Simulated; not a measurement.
# Te10Hf2, a composed functional: a self-consistent calculation at fixed positions

Program: an electronic-structure code (development build), plane waves with its own PAW datasets. The cell is strained, with displaced atoms. It was generated, and needn't be a real material.

## Input

Lengths are in Å, energies in eV and positions fractional. Keys for the starting density, mixing and convergence are left out.

```yaml
crystal:
  lattice:
    - [3.906359, 0.000425, -5.3e-05]
    - [1.952405, -7.125876, -0.000654]
    - [0.000183, -0.001188, -13.500946]
  atoms:
    - { symbol: Te, position: [0.654946, 0.662197, 0.740264] }
    - { symbol: Te, position: [0.308545, 0.34056, 0.244643] }
    - { symbol: Te, position: [0.165428, 0.569235, 0.562899] }
    - { symbol: Te, position: [0.812182, 0.417245, 0.057898] }
    - { symbol: Te, position: [0.762738, 0.420754, 0.43956] }
    - { symbol: Te, position: [0.19253, 0.576319, 0.940439] }
    - { symbol: Hf, position: [0.316709, 0.375528, 0.75078] }
    - { symbol: Hf, position: [0.702982, 0.636932, 0.249249] }
    - { symbol: Te, position: [0.930365, 0.152114, 0.847479] }
    - { symbol: Te, position: [0.039846, 0.860038, 0.350577] }
    - { symbol: Te, position: [0.021235, 0.845946, 0.158514] }
    - { symbol: Te, position: [0.98716, 0.119212, 0.635772] }
kpoints:
  mp_grid: { grid: [5, 3, 2], shift: [0.5, 0.0, 0.0] }
magnetization:
  spin_polarized: false
scf:
  occupations: { method: fermi_dirac }
  lower_state_search: "off"
hamiltonian:
  pseudopotentials: { kind: paw }
  xc: { exchange: { rpbe: 0.83, b88: 0.17 }, correlation: pbesol }
basis:
  ecutwfc: 420
```

## Result

- Free energy: -101515.2037 eV per cell, -8459.6003 eV per atom (its zero depends on the PAW datasets)
- Energy extrapolated to zero smearing: -101515.1844 eV per cell
- Valence electrons: 212
- k-points at the start of the run: 16
- Spin: not polarised

Electrons near each atom are the smooth valence density's integral over a sphere (radii in Å: Te 1.40, Hf 1.40). The spheres may overlap, only waves up to 11 Å⁻¹ are summed, and the values aren't ionic charges.

| Atom | Electrons |
|---|---|
| Te 1 | 14.23 |
| Te 2 | 14.21 |
| Te 3 | 14.16 |
| Te 4 | 14.14 |
| Te 5 | 14.15 |
| Te 6 | 14.18 |
| Hf 7 | 24.04 |
| Hf 8 | 24.20 |
| Te 9 | 14.18 |
| Te 10 | 14.26 |
| Te 11 | 14.35 |
| Te 12 | 14.07 |

Long-wave Fourier components of the smooth valence density, as its integral over the cell times exp(-iG·r), in electrons:

| h k l | d, Å | Re | Im |
|---|---|---|---|
| 0 0 1 | 13.501 | -1.99 | -0.79 |
| 0 1 0 | 7.126 | -62.2 | 1.46 |
| 0 0 2 | 6.750 | -51.3 | -2.89 |
| 0 1 1 | 6.303 | 33.0 | -2.38 |
| 0 1 -1 | 6.302 | -38.5 | -0.06 |
| 0 1 2 | 4.901 | 3.58 | -4.61 |
| 0 1 -2 | 4.900 | -0.64 | -5.07 |
| 0 0 3 | 4.500 | -0.45 | 4.78 |
| 0 1 3 | 3.805 | -17.9 | 7.41 |
| 0 1 -3 | 3.805 | 18.4 | 1.31 |
| 1 0 0 | 3.768 | 33.6 | 2.44 |
| 1 1 0 | 3.767 | 12.2 | 3.92 |
| 1 0 -1 | 3.629 | -24.3 | 4.52 |
| 1 0 1 | 3.629 | 24.1 | -3.66 |

This state isn't known to be the ground state.
